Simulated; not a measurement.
# Pd2S2, PBE: a self-consistent calculation at fixed positions

Program: an electronic-structure code (development build), plane waves with its own PAW datasets. The cell is a known structure type with other elements put in, at an estimated volume. It was generated, and needn't be a real material.

## Input

Lengths are in Å, energies in eV and positions fractional. Keys for the starting density, mixing and convergence are left out.

```yaml
crystal:
  lattice:
    - [5.23253593, 2.61626796, 2.61626796]
    - [2.61626796, 5.23253593, 2.61626796]
    - [2.61626796, 2.61626796, 5.23253593]
  atoms:
    - { symbol: Pd, position: [0.0, 0.0, 0.0], spin: 2.0 }
    - { symbol: Pd, position: [0.5, 0.5, 0.5], spin: 2.0 }
    - { symbol: S, position: [0.25, 0.25, 0.25] }
    - { symbol: S, position: [0.75, 0.75, 0.75] }
kpoints:
  mp_grid: { grid: [6, 6, 6], shift: [0.0, 0.0, 0.0] }
magnetization:
  spin_polarized: true
scf:
  occupations: { method: fermi_dirac, width: 0.0661 }
hamiltonian:
  pseudopotentials: { kind: paw }
  xc: pbe
basis:
  ecutwfc: 420
```

## Result

- Free energy: -15750.2492 eV per cell, -3937.5623 eV per atom (its zero depends on the PAW datasets)
- Energy extrapolated to zero smearing: -15750.2312 eV per cell
- Valence electrons: 48
- k-points at the start of the run: 32
- Spin: collinear, with every site's spin moment under 0.01 μB

Electrons near each atom are the smooth valence density's integral over a sphere (radii in Å: Pd 1.40, S 1.32). The spheres may overlap, only waves up to 11 Å⁻¹ are summed, and the values aren't ionic charges.

| Atom | Electrons |
|---|---|
| Pd 1 | 17.09 |
| Pd 2 | 17.09 |
| S 3 | 5.22 |
| S 4 | 5.22 |

Long-wave Fourier components of the smooth valence density, as its integral over the cell times exp(-iG·r), in electrons:

| h k l | d, Å | Re | Im |
|---|---|---|---|
| 0 1 1 | 3.021 | 18.2 | 0.00 |
| 1 0 1 | 3.021 | 18.2 | 0.00 |
| 1 1 0 | 3.021 | 18.2 | 0.00 |
| 2 2 2 | 3.021 | 18.2 | 0.00 |
| 1 1 2 | 2.616 | 24.4 | 0.00 |
| 1 2 1 | 2.616 | 24.4 | 0.00 |
| 2 1 1 | 2.616 | 24.4 | 0.00 |
| 0 1 -1 | 1.850 | 14.1 | 0.00 |
| 1 0 -1 | 1.850 | 14.1 | 0.00 |
| 1 -1 0 | 1.850 | 14.1 | 0.00 |
| 2 3 3 | 1.850 | 14.1 | 0.00 |
| 3 2 3 | 1.850 | 14.1 | 0.00 |
| 3 3 2 | 1.850 | 14.1 | 0.00 |
| 0 2 0 | 1.578 | 9.40 | 0.00 |

This state isn't known to be the ground state.
